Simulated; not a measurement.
# AuC2N2Se2, revPBE: a self-consistent calculation at fixed positions

Program: an electronic-structure code (development build), plane waves with its own PAW datasets. The cell is a known structure type with other elements put in, at an estimated volume, with no exact symmetry. It was generated, and needn't be a real material.

## Input

Lengths are in Å, energies in eV and positions fractional. Keys for the starting density, mixing and convergence are left out.

```yaml
crystal:
  lattice:
    - [4.03870317, -0.04675082, -0.0461294]
    - [1.65063947, 5.3879485, -0.05013341]
    - [0.45438312, 1.11082023, 6.19864516]
  atoms:
    - { symbol: Au, position: [0.002685, 0.01137, 0.014298] }
    - { symbol: C, position: [0.212397, 0.528849, 0.776665] }
    - { symbol: C, position: [0.751937, 0.481729, 0.216205] }
    - { symbol: "N", position: [0.93737, 0.275076, 0.138951] }
    - { symbol: "N", position: [0.147867, 0.720047, 0.858819] }
    - { symbol: Se, position: [0.328611, 0.232801, 0.723045] }
    - { symbol: Se, position: [0.653148, 0.819771, 0.278661] }
kpoints:
  mp_grid: { grid: [5, 4, 3], shift: [0.0, 0.0, 0.0] }
magnetization:
  spin_polarized: false
scf:
  occupations: { method: gaussian, width: 0.1379 }
  lower_state_search: "off"
hamiltonian:
  pseudopotentials: { kind: paw }
  xc: revpbe
basis:
  ecutwfc: 420
```

## Result

- Free energy: -25373.7122 eV per cell, -3624.8160 eV per atom (its zero depends on the PAW datasets)
- Energy extrapolated to zero smearing: -25373.6939 eV per cell
- Valence electrons: 69
- k-points at the start of the run: 31
- Spin: not polarised

Electrons near each atom are the smooth valence density's integral over a sphere (radii in Å: Au 1.40, C 1.06, N 1.02, Se 1.40). The spheres may overlap, only waves up to 11 Å⁻¹ are summed, and the values aren't ionic charges.

| Atom | Electrons |
|---|---|
| Au 1 | 18.57 |
| C 2 | 4.66 |
| C 3 | 3.97 |
| N 4 | 5.31 |
| N 5 | 5.28 |
| Se 6 | 15.48 |
| Se 7 | 15.12 |

Long-wave Fourier components of the smooth valence density, as its integral over the cell times exp(-iG·r), in electrons:

| h k l | d, Å | Re | Im |
|---|---|---|---|
| 0 0 1 | 6.210 | 18.7 | -1.37 |
| 0 1 0 | 5.327 | 15.3 | -2.19 |
| 0 1 1 | 4.436 | 28.9 | -6.53 |
| 1 0 0 | 3.875 | 7.61 | -2.61 |
| 0 1 -1 | 3.739 | -5.65 | 4.21 |
| 1 1 0 | 3.650 | -6.13 | 0.49 |
| 1 1 1 | 3.334 | 2.57 | -1.76 |
| 1 0 1 | 3.300 | 45.1 | -1.39 |
| 1 0 -1 | 3.276 | -9.00 | -0.62 |
| 0 0 2 | 3.105 | -14.5 | -2.11 |
| 1 1 -1 | 2.988 | 31.6 | -2.32 |
| 0 1 2 | 2.908 | -3.54 | -0.87 |
| 1 -1 0 | 2.789 | 19.0 | 4.86 |
| 0 2 0 | 2.663 | -8.05 | 3.68 |

This state isn't known to be the ground state.
